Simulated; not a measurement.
# Fe2O4Ag2, r2SCAN +U: a self-consistent calculation at fixed positions

Program: an electronic-structure code (development build), plane waves with its own PAW datasets. The cell is strained, with displaced atoms. It was generated, and needn't be a real material.

## Input

Lengths are in Å, energies in eV and positions fractional. Keys for the starting density, mixing and convergence are left out.

```yaml
crystal:
  lattice:
    - [1.493274, 2.574061, -0.001556]
    - [-1.524054, 2.591832, -0.004443]
    - [0.011776, -0.014127, 12.346241]
  atoms:
    - { symbol: Fe, position: [0.990425, 0.043988, 0.008649], spin: 4.0 }
    - { symbol: Fe, position: [0.008082, 0.984915, 0.491849], spin: -4.0 }
    - { symbol: O, position: [0.328399, 0.351693, 0.09446], spin: 0.0 }
    - { symbol: O, position: [0.663239, 0.667217, 0.583169], spin: 0.0 }
    - { symbol: O, position: [0.36174, 0.312569, 0.430682], spin: 0.0 }
    - { symbol: O, position: [0.675802, 0.704081, 0.913812], spin: 0.0 }
    - { symbol: Ag, position: [0.34079, 0.352598, 0.251334], spin: 0.0 }
    - { symbol: Ag, position: [0.635113, 0.682975, 0.749189], spin: 0.0 }
kpoints:
  mp_grid: { grid: [7, 7, 2], shift: [0.0, 0.5, 0.0] }
magnetization:
  spin_polarized: true
scf:
  occupations: { method: gaussian, width: 0.0232 }
  lower_state_search: "off"
hamiltonian:
  pseudopotentials: { kind: paw }
  xc: r2scan
  hubbard:
    projectors: all-electron-ortho-atomic
    sites: [{ species: Fe, l: d, u: 7.2, j: 0.85 }]
basis:
  ecutwfc: 500
```

## Result

- Free energy: -26447.5001 eV per cell, -3305.9375 eV per atom (its zero depends on the PAW datasets)
- Energy extrapolated to zero smearing: -26447.5001 eV per cell
- Valence electrons: 94
- k-points at the start of the run: 50
- Spin: collinear
- Total spin moment of the cell: about 0.0 μB

Electrons near each atom are the smooth valence density's integral over a sphere (radii in Å: Fe 1.40, O 0.95, Ag 1.40). The spheres may overlap, only waves up to 11 Å⁻¹ are summed, and the values aren't ionic charges. The spin moments are the program's own, from other spheres that don't overlap.

| Atom | Electrons | Spin moment, μB |
|---|---|---|
| Fe 1 | 15.55 | 4.03 |
| Fe 2 | 16.19 | -3.93 |
| O 3 | 5.83 | 0.22 |
| O 4 | 5.76 | -0.27 |
| O 5 | 5.89 | -0.22 |
| O 6 | 5.73 | 0.29 |
| Ag 7 | 18.24 | 0.01 |
| Ag 8 | 18.20 | 0.01 |

Long-wave Fourier components of the smooth valence density, as the integral over the cell of the density times exp(-iG·r), in electrons:

| h k l | d, Å | Re | Im |
|---|---|---|---|
| 0 0 1 | 12.346 | -0.79 | -1.39 |
| 0 0 2 | 6.173 | 5.70 | -0.82 |
| 0 0 3 | 4.115 | -2.16 | -3.68 |
| 0 0 4 | 3.087 | 39.0 | 0.83 |
| 0 1 0 | 2.619 | 1.43 | -0.18 |
| 1 0 0 | 2.592 | -1.60 | -0.54 |
| 1 1 0 | 2.583 | 3.05 | -0.44 |
| 0 1 -1 | 2.563 | 26.0 | -4.19 |
| 0 1 1 | 2.560 | -26.2 | -1.20 |
| 1 0 1 | 2.537 | -23.1 | -1.07 |
| 1 0 -1 | 2.536 | 25.3 | 3.28 |
| 1 1 -1 | 2.529 | -27.4 | 0.32 |
| 1 1 1 | 2.527 | 26.0 | -4.67 |
| 0 0 5 | 2.469 | -2.54 | -5.41 |

This state isn't known to be the ground state.
